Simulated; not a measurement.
# GdPd2Al3, PBE +U: a self-consistent calculation at fixed positions

Program: an electronic-structure code (development build), plane waves with its own PAW datasets. The cell is strained, with displaced atoms. It was generated, and needn't be a real material.

## Input

Lengths are in Å, energies in eV and positions fractional. Keys for the starting density, mixing and convergence are left out.

```yaml
crystal:
  lattice:
    - [5.29356, -0.040528, 0.03961]
    - [-2.681878, 4.4555, -0.054215]
    - [0.030808, -0.030903, 4.204612]
  atoms:
    - { symbol: Gd, position: [0.985564, 0.003785, 0.013889] }
    - { symbol: Pd, position: [0.323794, 0.653879, 0.945236] }
    - { symbol: Pd, position: [0.654675, 0.318595, 0.993906] }
    - { symbol: Al, position: [0.490561, 0.011368, 0.509403] }
    - { symbol: Al, position: [0.46483, 0.462502, 0.537953] }
    - { symbol: Al, position: [0.964315, 0.441449, 0.479731] }
kpoints:
  mp_grid: { grid: [4, 4, 4], shift: [0.5, 0.5, 0.5] }
magnetization:
  spin_polarized: true
scf:
  occupations: { method: fermi_dirac }
hamiltonian:
  pseudopotentials: { kind: paw }
  xc: pbe
  hubbard:
    projectors: all-electron-ortho-atomic
    sites: [{ species: Gd, l: f, u_eff: 3.07 }]
basis:
  ecutwfc: 420
```

## Result

- Free energy: -24894.0357 eV per cell, -4149.0060 eV per atom (its zero depends on the PAW datasets)
- Energy extrapolated to zero smearing: -24893.9968 eV per cell
- Valence electrons: 63
- k-points at the start of the run: 32
- Spin: collinear
- Total spin moment of the cell: about 7.1 μB

Electrons near each atom are the smooth valence density's integral over a sphere (radii in Å: Gd 1.40, Pd 1.40, Al 1.40). The spheres may overlap, only waves up to 11 Å⁻¹ are summed, and the values aren't ionic charges. The spin moments are the program's own, from other spheres that don't overlap.

| Atom | Electrons | Spin moment, μB |
|---|---|---|
| Gd 1 | 15.77 | 7.03 |
| Pd 2 | 17.63 | -0.01 |
| Pd 3 | 17.67 | -0.01 |
| Al 4 | 2.64 | -0.01 |
| Al 5 | 2.64 | -0.01 |
| Al 6 | 2.55 | -0.01 |

Eigenvalues of the Hubbard occupation matrices (spin up; spin down):

- Gd 1 4f: 1.00 1.00 1.00 1.00 1.00 1.00 1.00; 0.00 0.01 0.01 0.01 0.01 0.01 0.01

Long-wave Fourier components of the smooth valence density, as its integral over the cell times exp(-iG·r), in electrons:

| h k l | d, Å | Re | Im |
|---|---|---|---|
| 1 -1 0 | 4.576 | -2.57 | 1.86 |
| 1 0 0 | 4.514 | -2.77 | 0.15 |
| 0 1 0 | 4.434 | -2.17 | -2.63 |
| 0 0 1 | 4.204 | 36.9 | 4.50 |
| 1 -1 1 | 3.128 | -3.44 | -2.10 |
| 1 0 1 | 3.084 | 2.79 | -2.49 |
| 0 1 -1 | 3.074 | 2.66 | 2.08 |
| 1 0 -1 | 3.069 | -4.00 | 4.04 |
| 1 -1 -1 | 3.065 | 2.59 | 3.75 |
| 0 1 1 | 3.028 | -3.23 | -4.80 |
| 2 -1 0 | 2.646 | 29.5 | 2.81 |
| 1 -2 0 | 2.598 | 29.0 | -1.06 |
| 1 1 0 | 2.564 | 28.6 | 3.70 |
| 2 -2 0 | 2.288 | -1.34 | 2.10 |

This state isn't known to be the ground state.
